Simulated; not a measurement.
# C2Si2H6, PBE: a self-consistent calculation at fixed positions

Program: an electronic-structure code (development build), plane waves with its own PAW datasets. The system is an isolated atom, molecule or cluster in a periodic box.

## Input

Lengths are in Å, energies in eV and positions fractional. Keys for the starting density, mixing and convergence are left out.

```yaml
crystal:
  lattice:
    - [11.221392, 0.0, 0.0]
    - [0.0, 13.148531, 0.0]
    - [0.0, 0.0, 12.422039]
  atoms:
    - { symbol: C, position: [0.588657982, 0.626023518, 0.594751211] }
    - { symbol: Si, position: [0.437643846, 0.596134455, 0.542113074] }
    - { symbol: C, position: [0.440113877, 0.480822282, 0.452899338] }
    - { symbol: Si, position: [0.44788382, 0.391497694, 0.386819726] }
    - { symbol: H, position: [0.647682326, 0.572290803, 0.563554106] }
    - { symbol: H, position: [0.584766948, 0.620482471, 0.681735422] }
    - { symbol: H, position: [0.615882325, 0.699320406, 0.572832854] }
    - { symbol: H, position: [0.395500778, 0.68418915, 0.481749338] }
    - { symbol: H, position: [0.352317674, 0.576991524, 0.627971523] }
    - { symbol: H, position: [0.452547435, 0.300679594, 0.318264578] }
kpoints:
  mp_grid: { grid: [1, 1, 1], shift: [0.0, 0.0, 0.0] }
magnetization:
  spin_polarized: false
scf:
  occupations: { method: fixed }
  lower_state_search: "off"
hamiltonian:
  pseudopotentials: { kind: paw }
  xc: pbe
basis:
  ecutwfc: 420
```

## Result

- Free energy: -1863.7417 eV per cell, -186.3742 eV per atom (its zero depends on the PAW datasets)
- Valence electrons: 22
- k-points at the start of the run: 1
- Spin: not polarised

Electrons near each atom are the smooth valence density's integral over a sphere (radii in Å: C 1.06, Si 1.40, H 0.66). The spheres may overlap, only waves up to 11 Å⁻¹ are summed, and the values aren't ionic charges.

| Atom | Electrons |
|---|---|
| C 1 | 4.64 |
| Si 2 | 4.31 |
| C 3 | 4.11 |
| Si 4 | 4.44 |
| H 5 | 0.93 |
| H 6 | 0.87 |
| H 7 | 0.92 |
| H 8 | 0.75 |
| H 9 | 0.75 |
| H 10 | 0.68 |

Long-wave Fourier components of the smooth valence density, as its integral over the cell times exp(-iG·r), in electrons:

| h k l | d, Å | Re | Im |
|---|---|---|---|
| 0 1 0 | 13.149 | -16.1 | 4.68 |
| 0 0 1 | 12.422 | -17.6 | 1.09 |
| 1 0 0 | 11.221 | -18.1 | -1.76 |
| 0 1 1 | 9.030 | 7.53 | -5.16 |
| 0 1 -1 | 9.030 | 18.8 | -3.58 |
| 1 1 0 | 8.536 | 11.2 | -1.56 |
| 1 -1 0 | 8.536 | 15.4 | 5.03 |
| 1 0 1 | 8.327 | 11.8 | 1.26 |
| 1 0 -1 | 8.327 | 17.1 | 1.92 |
| 1 1 1 | 7.035 | -3.17 | 1.43 |
| 1 1 -1 | 7.035 | -15.7 | 1.82 |
| 1 -1 1 | 7.035 | -15.2 | -4.09 |
| 1 -1 -1 | 7.035 | -9.26 | -5.41 |
| 0 2 0 | 6.574 | 4.45 | -5.76 |

This state isn't known to be the ground state.
